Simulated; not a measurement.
# Pr12In4N4, LDA: a self-consistent calculation at fixed positions

Program: an electronic-structure code (development build), plane waves with its own PAW datasets. The cell is strained, with displaced atoms. It was generated, and needn't be a real material.

## Input

Lengths are in Å, energies in eV and positions fractional. Keys for the starting density, mixing and convergence are left out.

```yaml
crystal:
  lattice:
    - [10.042038, 5.033777, -0.014515]
    - [0.033396, 10.000762, -0.037087]
    - [0.002014, -0.018544, 5.019103]
  atoms:
    - { symbol: Pr, position: [0.252751, 0.10595, 0.999775] }
    - { symbol: Pr, position: [0.230132, 0.621445, 0.000119] }
    - { symbol: Pr, position: [0.761744, 0.356293, 0.970545] }
    - { symbol: Pr, position: [0.744214, 0.869591, 0.987886] }
    - { symbol: Pr, position: [0.992417, 0.257306, 0.48036] }
    - { symbol: Pr, position: [0.00309, 0.765043, 0.482583] }
    - { symbol: Pr, position: [0.497837, 0.011811, 0.497269] }
    - { symbol: Pr, position: [0.500491, 0.4893, 0.469981] }
    - { symbol: Pr, position: [0.259155, 0.367676, 0.48193] }
    - { symbol: Pr, position: [0.258299, 0.874348, 0.511083] }
    - { symbol: Pr, position: [0.747439, 0.125657, 0.517977] }
    - { symbol: Pr, position: [0.756869, 0.630202, 0.511809] }
    - { symbol: In, position: [0.987926, 0.999388, 0.99488] }
    - { symbol: In, position: [0.996591, 0.488718, 0.001862] }
    - { symbol: In, position: [0.498468, 0.232224, 0.014967] }
    - { symbol: In, position: [0.485807, 0.754813, 0.028015] }
    - { symbol: "N", position: [0.240212, 0.144122, 0.508859] }
    - { symbol: "N", position: [0.253944, 0.646082, 0.47708] }
    - { symbol: "N", position: [0.746249, 0.391674, 0.520668] }
    - { symbol: "N", position: [0.761873, 0.862481, 0.48778] }
kpoints:
  mp_grid: { grid: [2, 2, 4], shift: [0.0, 0.0, 0.5] }
magnetization:
  spin_polarized: false
scf:
  occupations: { method: cold, width: 0.0183 }
  lower_state_search: "off"
hamiltonian:
  pseudopotentials: { kind: paw }
  xc: lda
basis:
  ecutwfc: 420
```

## Result

- Free energy: -104357.8440 eV per cell, -5217.8922 eV per atom (its zero depends on the PAW datasets)
- Energy extrapolated to zero smearing: -104357.8426 eV per cell
- Valence electrons: 228
- k-points at the start of the run: 8
- Spin: not polarised

Electrons near each atom are the smooth valence density's integral over a sphere (radii in Å: Pr 1.40, In 1.40, N 1.02). The spheres may overlap, only waves up to 11 Å⁻¹ are summed, and the values aren't ionic charges.

| Atom | Electrons |
|---|---|
| Pr 1 | 10.48 |
| Pr 2 | 10.48 |
| Pr 3 | 10.53 |
| Pr 4 | 10.48 |
| Pr 5 | 10.49 |
| Pr 6 | 10.50 |
| Pr 7 | 10.49 |
| Pr 8 | 10.46 |
| Pr 9 | 10.51 |
| Pr 10 | 10.52 |
| Pr 11 | 10.49 |
| Pr 12 | 10.51 |
| In 13 | 11.53 |
| In 14 | 11.51 |
| In 15 | 11.54 |
| In 16 | 11.50 |
| N 17 | 4.76 |
| N 18 | 4.76 |
| N 19 | 4.78 |
| N 20 | 4.77 |

Long-wave Fourier components of the smooth valence density, as its integral over the cell times exp(-iG·r), in electrons:

| h k l | d, Å | Re | Im |
|---|---|---|---|
| 1 0 0 | 10.025 | 1.16 | 0.27 |
| 1 1 0 | 8.973 | -1.04 | 1.06 |
| 0 1 0 | 8.925 | 3.85 | -1.66 |
| 2 1 0 | 5.574 | 1.67 | -1.35 |
| 1 -1 0 | 5.540 | -4.37 | -1.66 |
| 0 0 1 | 5.019 | -12.6 | -3.09 |
| 2 0 0 | 5.013 | -12.4 | 6.27 |
| 1 2 0 | 5.000 | -12.0 | 3.12 |
| 1 0 1 | 4.489 | -3.28 | 2.50 |
| 2 2 0 | 4.487 | -0.91 | 1.14 |
| 1 0 -1 | 4.487 | 6.78 | -3.08 |
| 0 2 0 | 4.463 | -3.42 | 2.28 |
| 1 1 -1 | 4.392 | -3.00 | -1.38 |
| 0 1 -1 | 4.388 | 0.32 | -2.16 |

This state isn't known to be the ground state.
